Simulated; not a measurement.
# Ba4Te4, PBE: a self-consistent calculation at fixed positions

Program: an electronic-structure code (development build), plane waves with its own PAW datasets. The cell is strained, with displaced atoms. It was generated, and needn't be a real material.

## Input

Lengths are in Å, energies in eV and positions fractional. Keys for the starting density, mixing and convergence are left out.

```yaml
crystal:
  lattice:
    - [-3.427484, 6.863822, 3.40832]
    - [3.444877, -3.465786, 6.901783]
    - [3.423867, 3.433037, -0.005869]
  atoms:
    - { symbol: Ba, position: [0.01241, 0.009684, 0.016836] }
    - { symbol: Ba, position: [0.002908, 0.496096, 0.499487] }
    - { symbol: Ba, position: [0.504293, 0.76829, 0.771093] }
    - { symbol: Ba, position: [0.501912, 0.247021, 0.273127] }
    - { symbol: Te, position: [0.257735, 0.371335, 0.900477] }
    - { symbol: Te, position: [0.244494, 0.880091, 0.384257] }
    - { symbol: Te, position: [0.746809, 0.126518, 0.612947] }
    - { symbol: Te, position: [0.759379, 0.606959, 0.106094] }
kpoints:
  mp_grid: { grid: [3, 2, 4], shift: [0.0, 0.0, 0.5] }
magnetization:
  spin_polarized: false
scf:
  occupations: { method: fermi_dirac }
  lower_state_search: "off"
hamiltonian:
  pseudopotentials: { kind: paw }
  xc: pbe
basis:
  ecutwfc: 420
```

## Result

- Free energy: -51732.0476 eV per cell, -6466.5060 eV per atom (its zero depends on the PAW datasets)
- Energy extrapolated to zero smearing: -51732.0476 eV per cell
- Valence electrons: 104
- k-points at the start of the run: 12
- Spin: not polarised

Electrons near each atom are the smooth valence density's integral over a sphere (radii in Å: Ba 1.40, Te 1.40). The spheres may overlap, only waves up to 11 Å⁻¹ are summed, and the values aren't ionic charges.

| Atom | Electrons |
|---|---|
| Ba 1 | 7.37 |
| Ba 2 | 7.37 |
| Ba 3 | 7.35 |
| Ba 4 | 7.38 |
| Te 5 | 14.23 |
| Te 6 | 14.24 |
| Te 7 | 14.25 |
| Te 8 | 14.21 |

Long-wave Fourier components of the smooth valence density, as its integral over the cell times exp(-iG·r), in electrons:

| h k l | d, Å | Re | Im |
|---|---|---|---|
| 0 1 0 | 8.324 | 0.42 | -2.73 |
| 1 0 0 | 7.908 | 0.35 | -0.46 |
| 1 -1 0 | 6.317 | -1.64 | -3.13 |
| 1 1 0 | 5.286 | -0.38 | -1.02 |
| 1 0 1 | 4.637 | -1.60 | -2.76 |
| 0 0 1 | 4.635 | 1.05 | -1.25 |
| 0 2 0 | 4.162 | 2.80 | 0.91 |
| 1 -1 1 | 4.149 | 3.33 | 0.08 |
| 0 1 1 | 4.136 | -6.15 | 1.07 |
| 1 -2 0 | 3.984 | -25.6 | 3.46 |
| 0 1 -1 | 3.968 | -25.9 | -0.10 |
| 1 1 1 | 3.959 | -26.0 | -3.53 |
| 2 0 0 | 3.954 | -25.9 | -0.16 |
| 2 -1 0 | 3.844 | 0.75 | -4.37 |

This state isn't known to be the ground state.
